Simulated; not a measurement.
# O4ClBi2DyPt2ZnCd, PBE: a self-consistent calculation at fixed positions

Program: an electronic-structure code (development build), plane waves with its own PAW datasets. The cell is a stack of two films. It was generated, and needn't be a real material.

## Input

Lengths are in Å, energies in eV and positions fractional. Keys for the starting density, mixing and convergence are left out.

```yaml
crystal:
  lattice:
    - [3.409202, 0.000792, 0.000456]
    - [0.001891, 8.130544, -0.001046]
    - [0.001068, -0.001027, 7.994709]
  atoms:
    - { symbol: O, position: [0.466671, 0.079758, 0.463113] }
    - { symbol: O, position: [0.976443, 0.075589, 0.148861] }
    - { symbol: O, position: [0.467254, 0.379443, 0.460676] }
    - { symbol: O, position: [0.992783, 0.38539, 0.148183] }
    - { symbol: Cl, position: [0.981705, 0.745661, 0.459369] }
    - { symbol: Bi, position: [0.523549, 0.947677, 0.163275] }
    - { symbol: Bi, position: [0.506959, 0.505469, 0.174688] }
    - { symbol: Dy, position: [0.011015, 0.225337, 0.465156] }
    - { symbol: Pt, position: [0.266622, 0.018542, 0.718853] }
    - { symbol: Pt, position: [0.225628, 0.570213, 0.761254] }
    - { symbol: Zn, position: [0.763174, 0.780131, 0.876529] }
    - { symbol: Cd, position: [0.759681, 0.292689, 0.890163] }
kpoints:
  mp_grid: { grid: [5, 3, 3], shift: [0.0, 0.0, 0.5] }
magnetization:
  spin_polarized: false
scf:
  occupations: { method: fermi_dirac }
  lower_state_search: "off"
hamiltonian:
  pseudopotentials: { kind: paw }
  xc: pbe
basis:
  ecutwfc: 420
```

## Result

- Free energy: -75359.9170 eV per cell, -6279.9931 eV per atom (its zero depends on the PAW datasets)
- Energy extrapolated to zero smearing: -75359.6028 eV per cell
- Valence electrons: 149
- k-points at the start of the run: 23
- Spin: not polarised

Electrons near each atom are the smooth valence density's integral over a sphere (radii in Å: O 0.95, Cl 1.28, Bi 1.40, Dy 1.40, Pt 1.40, Zn 1.40, Cd 1.40). The spheres may overlap, only waves up to 11 Å⁻¹ are summed, and the values aren't ionic charges.

| Atom | Electrons |
|---|---|
| O 1 | 5.70 |
| O 2 | 5.80 |
| O 3 | 5.64 |
| O 4 | 5.83 |
| Cl 5 | 6.12 |
| Bi 6 | 13.12 |
| Bi 7 | 13.07 |
| Dy 8 | 18.52 |
| Pt 9 | 16.71 |
| Pt 10 | 16.72 |
| Zn 11 | 11.19 |
| Cd 12 | 18.62 |

Long-wave Fourier components of the smooth valence density, as its integral over the cell times exp(-iG·r), in electrons:

| h k l | d, Å | Re | Im |
|---|---|---|---|
| 0 1 0 | 8.130 | 2.25 | -22.0 |
| 0 0 1 | 7.995 | 4.82 | 11.9 |
| 0 1 -1 | 5.701 | -2.20 | 11.7 |
| 0 1 1 | 5.700 | -14.8 | 10.1 |
| 0 2 0 | 4.065 | 4.82 | 0.33 |
| 0 0 2 | 3.997 | -8.96 | 8.83 |
| 0 2 -1 | 3.624 | -2.56 | 23.2 |
| 0 2 1 | 3.623 | 16.6 | 6.97 |
| 0 1 -2 | 3.588 | -5.27 | -12.0 |
| 0 1 2 | 3.587 | 10.5 | -28.7 |
| 1 0 0 | 3.409 | 2.56 | -0.44 |
| 1 1 0 | 3.144 | 5.57 | -13.5 |
| 1 -1 0 | 3.143 | -6.35 | 9.18 |
| 1 0 1 | 3.136 | 0.40 | 28.4 |

This state isn't known to be the ground state.
